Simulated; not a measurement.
# Cs2Fe4S6, PBEsol: a self-consistent calculation at fixed positions

Program: an electronic-structure code (development build), plane waves with its own PAW datasets. The cell matches entry 9013450 of the Crystallography Open Database, at 1.019 times its volume per atom.

## Input

Lengths are in Å, energies in eV and positions fractional. Keys for the starting density, mixing and convergence are left out.

```yaml
crystal:
  lattice:
    - [4.7901018, 5.8283522, 0.0]
    - [4.7901018, -5.8283522, 0.0]
    - [0.0, 0.0, -5.51707332]
  atoms:
    - { symbol: Cs, position: [0.6684, 0.3316, 0.75], spin: 0.0 }
    - { symbol: Cs, position: [0.3316, 0.6684, 0.25], spin: 0.0 }
    - { symbol: Fe, position: [0.8582, 0.8582, 0.0], spin: 4.0 }
    - { symbol: Fe, position: [0.1418, 0.1418, 0.5], spin: -4.0 }
    - { symbol: Fe, position: [0.1418, 0.1418, 0.0], spin: 4.0 }
    - { symbol: Fe, position: [0.8582, 0.8582, 0.5], spin: -4.0 }
    - { symbol: S, position: [0.1155, 0.8845, 0.75], spin: 0.0 }
    - { symbol: S, position: [0.8845, 0.1155, 0.25], spin: 0.0 }
    - { symbol: S, position: [0.6234, 0.837, 0.75], spin: 0.0 }
    - { symbol: S, position: [0.3766, 0.163, 0.25], spin: 0.0 }
    - { symbol: S, position: [0.837, 0.6234, 0.25], spin: 0.0 }
    - { symbol: S, position: [0.163, 0.3766, 0.75], spin: 0.0 }
kpoints:
  mp_grid: { grid: [3, 3, 3], shift: [0.0, 0.0, 0.5] }
magnetization:
  spin_polarized: true
scf:
  occupations: { method: fermi_dirac }
hamiltonian:
  pseudopotentials: { kind: paw }
  xc: pbesol
basis:
  ecutwfc: 420
```

## Result

- Free energy: -34285.2744 eV per cell, -2857.1062 eV per atom (its zero depends on the PAW datasets)
- Energy extrapolated to zero smearing: -34285.2549 eV per cell
- Valence electrons: 118
- k-points at the start of the run: 10
- Spin: collinear
- Total spin moment of the cell: about 0.0 μB

Electrons near each atom are the smooth valence density's integral over a sphere (radii in Å: Cs 1.40, Fe 1.40, S 1.32). The spheres may overlap, only waves up to 11 Å⁻¹ are summed, and the values aren't ionic charges. The spin moments are the program's own, from other spheres that don't overlap.

| Atom | Electrons | Spin moment, μB |
|---|---|---|
| Cs 1 | 6.68 | 0.00 |
| Cs 2 | 6.68 | 0.00 |
| Fe 3 | 15.80 | 2.64 |
| Fe 4 | 15.80 | -2.64 |
| Fe 5 | 15.80 | 2.64 |
| Fe 6 | 15.80 | -2.64 |
| S 7 | 5.39 | 0.00 |
| S 8 | 5.39 | 0.00 |
| S 9 | 5.34 | 0.00 |
| S 10 | 5.34 | 0.00 |
| S 11 | 5.34 | 0.00 |
| S 12 | 5.34 | 0.00 |

Long-wave Fourier components of the smooth valence density, as its integral over the cell times exp(-iG·r), in electrons:

| h k l | d, Å | Re | Im |
|---|---|---|---|
| 0 1 0 | 7.401 | 36.2 | 0.00 |
| 1 0 0 | 7.401 | 36.2 | 0.00 |
| 1 -1 0 | 5.828 | 56.4 | 0.00 |
| 1 1 0 | 4.790 | -8.74 | 0.00 |
| 0 1 1 | 4.423 | 2.36 | 0.00 |
| 0 1 -1 | 4.423 | -2.36 | 0.00 |
| 1 0 1 | 4.423 | -2.36 | 0.00 |
| 1 0 -1 | 4.423 | 2.36 | 0.00 |
| 1 -1 1 | 4.007 | 0.60 | 0.00 |
| 1 -1 -1 | 4.007 | -0.60 | 0.00 |
| 0 2 0 | 3.701 | -17.2 | 0.00 |
| 2 0 0 | 3.701 | -17.2 | 0.00 |
| 1 -2 0 | 3.601 | 36.2 | 0.00 |
| 2 -1 0 | 3.601 | 36.2 | 0.00 |

This state isn't known to be the ground state.
